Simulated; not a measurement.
# Mn2W2O8, PBE +U: a self-consistent calculation at fixed positions

Program: an electronic-structure code (development build), plane waves with its own PAW datasets. The cell matches entry 9013908 of the Crystallography Open Database, at 0.993 times its volume per atom.

## Input

Lengths are in Å, energies in eV and positions fractional. Keys for the starting density, mixing and convergence are left out.

```yaml
crystal:
  lattice:
    - [4.81582414, 0.0, 0.0]
    - [0.0, 5.74682828, 0.0]
    - [-0.09917543, 0.0, 4.98372011]
  atoms:
    - { symbol: Mn, position: [0.5, 0.6849, 0.25], spin: 4.5 }
    - { symbol: Mn, position: [0.5, 0.3151, 0.75], spin: -4.5 }
    - { symbol: W, position: [0.0, 0.18, 0.25], spin: 1.0 }
    - { symbol: W, position: [0.0, 0.82, 0.75], spin: -1.0 }
    - { symbol: O, position: [0.211, 0.102, 0.941] }
    - { symbol: O, position: [0.789, 0.102, 0.559] }
    - { symbol: O, position: [0.789, 0.898, 0.059] }
    - { symbol: O, position: [0.211, 0.898, 0.441] }
    - { symbol: O, position: [0.25, 0.375, 0.392] }
    - { symbol: O, position: [0.75, 0.375, 0.108] }
    - { symbol: O, position: [0.75, 0.625, 0.608] }
    - { symbol: O, position: [0.25, 0.625, 0.892] }
kpoints:
  mp_grid: { grid: [4, 3, 4], shift: [0.5, 0.5, 0.5] }
magnetization:
  spin_polarized: true
scf:
  occupations: { method: fermi_dirac, width: 0.0153 }
hamiltonian:
  pseudopotentials: { kind: paw }
  xc: pbe
  hubbard:
    projectors: all-electron-ortho-atomic
    sites:
      - { species: Mn, l: d, u: 3.78, j: 0.54 }
      - { species: W, l: d, u: 2.15, j: 0.64 }
basis:
  ecutwfc: 420
```

## Result

- Free energy: -33105.8274 eV per cell, -2758.8189 eV per atom (its zero depends on the PAW datasets)
- Energy extrapolated to zero smearing: -33105.8274 eV per cell
- Valence electrons: 106
- k-points at the start of the run: 16
- Spin: collinear
- Total spin moment of the cell: about 0.0 μB

Electrons near each atom are the smooth valence density's integral over a sphere (radii in Å: Mn 1.40, W 1.40, O 0.95). The spheres may overlap, only waves up to 11 Å⁻¹ are summed, and the values aren't ionic charges. The spin moments are the program's own, from other spheres that don't overlap.

| Atom | Electrons | Spin moment, μB |
|---|---|---|
| Mn 1 | 14.11 | 4.13 |
| Mn 2 | 14.11 | -4.13 |
| W 3 | 13.68 | -0.02 |
| W 4 | 13.68 | 0.02 |
| O 5 | 5.81 | -0.01 |
| O 6 | 5.81 | -0.01 |
| O 7 | 5.81 | 0.01 |
| O 8 | 5.81 | 0.01 |
| O 9 | 5.81 | 0.00 |
| O 10 | 5.81 | 0.00 |
| O 11 | 5.81 | 0.00 |
| O 12 | 5.81 | 0.00 |

Long-wave Fourier components of the smooth valence density, as its integral over the cell times exp(-iG·r), in electrons:

| h k l | d, Å | Re | Im |
|---|---|---|---|
| 0 1 0 | 5.747 | 1.19 | 0.00 |
| 1 0 0 | 4.815 | 0.72 | 0.00 |
| 0 1 1 | 3.765 | 0.69 | 0.00 |
| 0 1 -1 | 3.765 | -0.69 | 0.00 |
| 1 1 0 | 3.691 | 20.2 | 0.00 |
| 1 -1 0 | 3.691 | 20.2 | 0.00 |
| 1 1 -1 | 2.988 | 30.8 | 0.00 |
| 1 -1 -1 | 2.988 | -30.8 | 0.00 |
| 1 1 1 | 2.945 | -30.2 | 0.00 |
| 1 -1 1 | 2.945 | 30.2 | 0.00 |
| 0 2 0 | 2.873 | -17.5 | 0.00 |
| 0 0 2 | 2.492 | -14.8 | 0.00 |
| 0 2 1 | 2.489 | -6.90 | 0.00 |
| 0 2 -1 | 2.489 | 6.90 | 0.00 |

This state isn't known to be the ground state.
